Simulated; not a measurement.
# Sc4Br8, r2SCAN: a self-consistent calculation at fixed positions

Program: an electronic-structure code (development build), plane waves with its own PAW datasets. The cell is a known structure type with other elements put in, then strained and with its atoms displaced. It was generated, and needn't be a real material.

## Input

Lengths are in Å, energies in eV and positions fractional. Keys for the starting density, mixing and convergence are left out.

```yaml
crystal:
  lattice:
    - [9.166189, 0.001283, 0.009591]
    - [0.001081, 7.811224, -0.011086]
    - [0.004806, -0.006594, 4.667626]
  atoms:
    - { symbol: Sc, position: [0.088593, 0.253817, 0.243764] }
    - { symbol: Sc, position: [0.901897, 0.743742, 0.77627] }
    - { symbol: Sc, position: [0.581807, 0.236448, 0.743177] }
    - { symbol: Sc, position: [0.40499, 0.754511, 0.255609] }
    - { symbol: Br, position: [0.079846, 0.850938, 0.259041] }
    - { symbol: Br, position: [0.933652, 0.148237, 0.753695] }
    - { symbol: Br, position: [0.581147, 0.639673, 0.752012] }
    - { symbol: Br, position: [0.427187, 0.365257, 0.24067] }
    - { symbol: Br, position: [0.835441, 0.467598, 0.275425] }
    - { symbol: Br, position: [0.164524, 0.531323, 0.757555] }
    - { symbol: Br, position: [0.340219, 0.020991, 0.725171] }
    - { symbol: Br, position: [0.657154, 0.986971, 0.244328] }
kpoints:
  mp_grid: { grid: [2, 3, 4], shift: [0.5, 0.0, 0.0] }
magnetization:
  spin_polarized: false
scf:
  occupations: { method: fermi_dirac }
  lower_state_search: "off"
hamiltonian:
  pseudopotentials: { kind: paw }
  xc: r2scan
basis:
  ecutwfc: 500
```

## Result

- Free energy: -30921.1195 eV per cell, -2576.7600 eV per atom (its zero depends on the PAW datasets)
- Energy extrapolated to zero smearing: -30920.7873 eV per cell
- Valence electrons: 100
- k-points at the start of the run: 12
- Spin: not polarised

Electrons near each atom are the smooth valence density's integral over a sphere (radii in Å: Sc 1.40, Br 1.40). The spheres may overlap, only waves up to 11 Å⁻¹ are summed, and the values aren't ionic charges.

| Atom | Electrons |
|---|---|
| Sc 1 | 9.24 |
| Sc 2 | 9.21 |
| Sc 3 | 9.25 |
| Sc 4 | 9.22 |
| Br 5 | 6.12 |
| Br 6 | 6.13 |
| Br 7 | 6.12 |
| Br 8 | 6.13 |
| Br 9 | 6.10 |
| Br 10 | 6.09 |
| Br 11 | 6.11 |
| Br 12 | 6.09 |

Long-wave Fourier components of the smooth valence density, as its integral over the cell times exp(-iG·r), in electrons:

| h k l | d, Å | Re | Im |
|---|---|---|---|
| 1 0 0 | 9.166 | -0.60 | -0.45 |
| 0 1 0 | 7.811 | -0.05 | -0.18 |
| 1 1 0 | 5.946 | -0.22 | -0.18 |
| 1 -1 0 | 5.944 | -1.16 | -0.26 |
| 0 0 1 | 4.668 | 0.08 | -0.09 |
| 2 0 0 | 4.583 | 16.5 | 0.12 |
| 1 0 1 | 4.163 | -8.11 | 0.27 |
| 1 0 -1 | 4.156 | 11.0 | 0.86 |
| 0 1 -1 | 4.012 | -0.11 | 0.54 |
| 0 1 1 | 4.002 | -0.75 | 1.17 |
| 2 1 0 | 3.953 | -13.5 | -3.27 |
| 2 -1 0 | 3.952 | 14.9 | 1.83 |
| 0 2 0 | 3.906 | -17.6 | -1.44 |
| 1 -1 1 | 3.677 | 16.5 | 1.82 |

This state isn't known to be the ground state.
